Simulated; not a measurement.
# Mn2O4, PBE +U with spin-orbit coupling: a self-consistent calculation at fixed positions

Program: an electronic-structure code (development build), plane waves with its own PAW datasets. The cell is a known structure type with other elements put in, at an estimated volume. It was generated, and needn't be a real material.

## Input

Lengths are in Å, energies in eV and positions fractional. Keys for the starting density, mixing and convergence are left out.

```yaml
crystal:
  lattice:
    - [4.5163264, 0.0, 0.0]
    - [0.0, 4.5163264, 0.0]
    - [0.0, 0.0, 2.96881473]
  atoms:
    - { symbol: Mn, position: [0.0, 0.0, 0.0] }
    - { symbol: Mn, position: [0.5, 0.5, 0.5] }
    - { symbol: O, position: [0.304, 0.304, 0.0] }
    - { symbol: O, position: [0.696, 0.696, 0.0] }
    - { symbol: O, position: [0.804, 0.196, 0.5] }
    - { symbol: O, position: [0.196, 0.804, 0.5] }
kpoints:
  mp_grid: { grid: [4, 4, 6], shift: [0.5, 0.5, 0.5] }
magnetization:
  noncollinear: true
  spin_orbit: true
scf:
  occupations: { method: fermi_dirac }
hamiltonian:
  pseudopotentials: { kind: paw_fr }
  xc: pbe
  hubbard:
    projectors: all-electron-ortho-atomic
    sites: [{ species: Mn, l: d, u: 4.46, j: 0.63 }]
basis:
  ecutwfc: 420
```

## Result

- Free energy: -10058.3204 eV per cell, -1676.3867 eV per atom (its zero depends on the PAW datasets)
- Energy extrapolated to zero smearing: -10058.2727 eV per cell
- Valence electrons: 54
- k-points at the start of the run: 48 (the crystal's symmetry wasn't imposed)
- Spin: spinor wavefunctions, with every site's spin moment under 0.01 μB

Electrons near each atom are the smooth valence density's integral over a sphere (radii in Å: Mn 1.40, O 0.95). The spheres may overlap, only waves up to 11 Å⁻¹ are summed, and the values aren't ionic charges.

| Atom | Electrons |
|---|---|
| Mn 1 | 15.42 |
| Mn 2 | 15.40 |
| O 3 | 5.64 |
| O 4 | 5.64 |
| O 5 | 5.63 |
| O 6 | 5.63 |

Eigenvalues of the Hubbard occupation matrices (spin and orbital together):

- Mn 1 3d: 0.20 0.20 0.32 0.32 0.34 0.34 0.77 0.77 0.97 0.97
- Mn 2 3d: 0.19 0.19 0.35 0.35 0.37 0.37 0.69 0.69 0.98 0.98

Long-wave Fourier components of the smooth valence density, as its integral over the cell times exp(-iG·r), in electrons:

| h k l | d, Å | Re | Im |
|---|---|---|---|
| 1 1 0 | 3.193 | 23.1 | 0.00 |
| 1 -1 0 | 3.193 | 23.1 | 0.00 |
| 0 1 1 | 2.481 | 12.9 | 0.00 |
| 0 1 -1 | 2.481 | 12.9 | 0.00 |
| 1 0 1 | 2.481 | 12.9 | 0.00 |
| 1 0 -1 | 2.481 | 12.9 | 0.00 |
| 0 2 0 | 2.258 | 5.90 | 0.00 |
| 2 0 0 | 2.258 | 5.90 | 0.00 |
| 1 1 1 | 2.174 | -11.8 | 0.00 |
| 1 1 -1 | 2.174 | -11.8 | 0.00 |
| 1 -1 1 | 2.174 | 11.8 | 0.00 |
| 1 -1 -1 | 2.174 | 11.8 | 0.00 |
| 1 2 0 | 2.020 | 7.26 | 0.00 |
| 1 -2 0 | 2.020 | -7.17 | 0.00 |

A later search on this cell and these settings reached a state 761 meV per atom lower, so the state above isn't the ground state.
